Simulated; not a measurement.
# Sc2Si2O7, r2SCAN: a self-consistent calculation at fixed positions

Program: an electronic-structure code (development build), plane waves with its own PAW datasets. The cell is strained, with displaced atoms. It was generated, and needn't be a real material.

## Input

Lengths are in Å, energies in eV and positions fractional. Keys for the starting density, mixing and convergence are left out.

```yaml
crystal:
  lattice:
    - [3.336463, 4.140815, -0.12445]
    - [3.324555, -4.13171, 0.011992]
    - [1.172454, 0.074901, -4.875634]
  atoms:
    - { symbol: Sc, position: [0.270048, 0.717926, 0.512763] }
    - { symbol: Sc, position: [0.676746, 0.267652, 0.510117] }
    - { symbol: Si, position: [0.253539, 0.234891, 0.05124] }
    - { symbol: Si, position: [0.773785, 0.785084, 0.943386] }
    - { symbol: O, position: [0.982468, 0.968775, 0.015959] }
    - { symbol: O, position: [0.396493, 0.384386, 0.760615] }
    - { symbol: O, position: [0.596541, 0.616235, 0.226778] }
    - { symbol: O, position: [0.411271, 0.115942, 0.248988] }
    - { symbol: O, position: [0.884464, 0.636382, 0.726474] }
    - { symbol: O, position: [0.614853, 0.913327, 0.735677] }
    - { symbol: O, position: [0.110112, 0.382187, 0.28724] }
kpoints:
  mp_grid: { grid: [4, 4, 4], shift: [0.0, 0.0, 0.5] }
magnetization:
  spin_polarized: false
scf:
  occupations: { method: fermi_dirac }
  lower_state_search: "off"
hamiltonian:
  pseudopotentials: { kind: paw }
  xc: r2scan
basis:
  ecutwfc: 500
```

## Result

- Free energy: -9554.7988 eV per cell, -868.6181 eV per atom (its zero depends on the PAW datasets)
- Energy extrapolated to zero smearing: -9554.7988 eV per cell
- Valence electrons: 72
- k-points at the start of the run: 32
- Spin: not polarised

Electrons near each atom are the smooth valence density's integral over a sphere (radii in Å: Sc 1.40, Si 1.40, O 0.95). The spheres may overlap, only waves up to 11 Å⁻¹ are summed, and the values aren't ionic charges.

| Atom | Electrons |
|---|---|
| Sc 1 | 9.42 |
| Sc 2 | 9.70 |
| Si 3 | 7.07 |
| Si 4 | 8.90 |
| O 5 | 6.05 |
| O 6 | 5.96 |
| O 7 | 5.90 |
| O 8 | 5.92 |
| O 9 | 5.95 |
| O 10 | 5.90 |
| O 11 | 5.82 |

Long-wave Fourier components of the smooth valence density, as its integral over the cell times exp(-iG·r), in electrons:

| h k l | d, Å | Re | Im |
|---|---|---|---|
| 0 1 0 | 5.098 | -3.70 | 0.63 |
| 1 0 0 | 5.074 | -8.48 | 0.59 |
| 0 0 1 | 4.853 | -8.42 | 0.73 |
| 1 -1 0 | 4.135 | 1.89 | -2.03 |
| 1 0 1 | 3.961 | -0.10 | 1.34 |
| 0 1 1 | 3.877 | 0.44 | 1.72 |
| 0 1 -1 | 3.239 | 14.0 | 1.02 |
| 1 1 0 | 3.225 | -1.90 | 6.67 |
| 1 -1 1 | 3.198 | 20.7 | -0.44 |
| 1 0 -1 | 3.180 | 13.3 | 1.34 |
| 1 -1 -1 | 3.099 | 17.8 | 0.78 |
| 1 1 1 | 3.062 | -17.2 | -1.18 |
| 0 2 0 | 2.549 | -4.42 | 0.32 |
| 1 -2 0 | 2.539 | 2.13 | -1.22 |

This state isn't known to be the ground state.
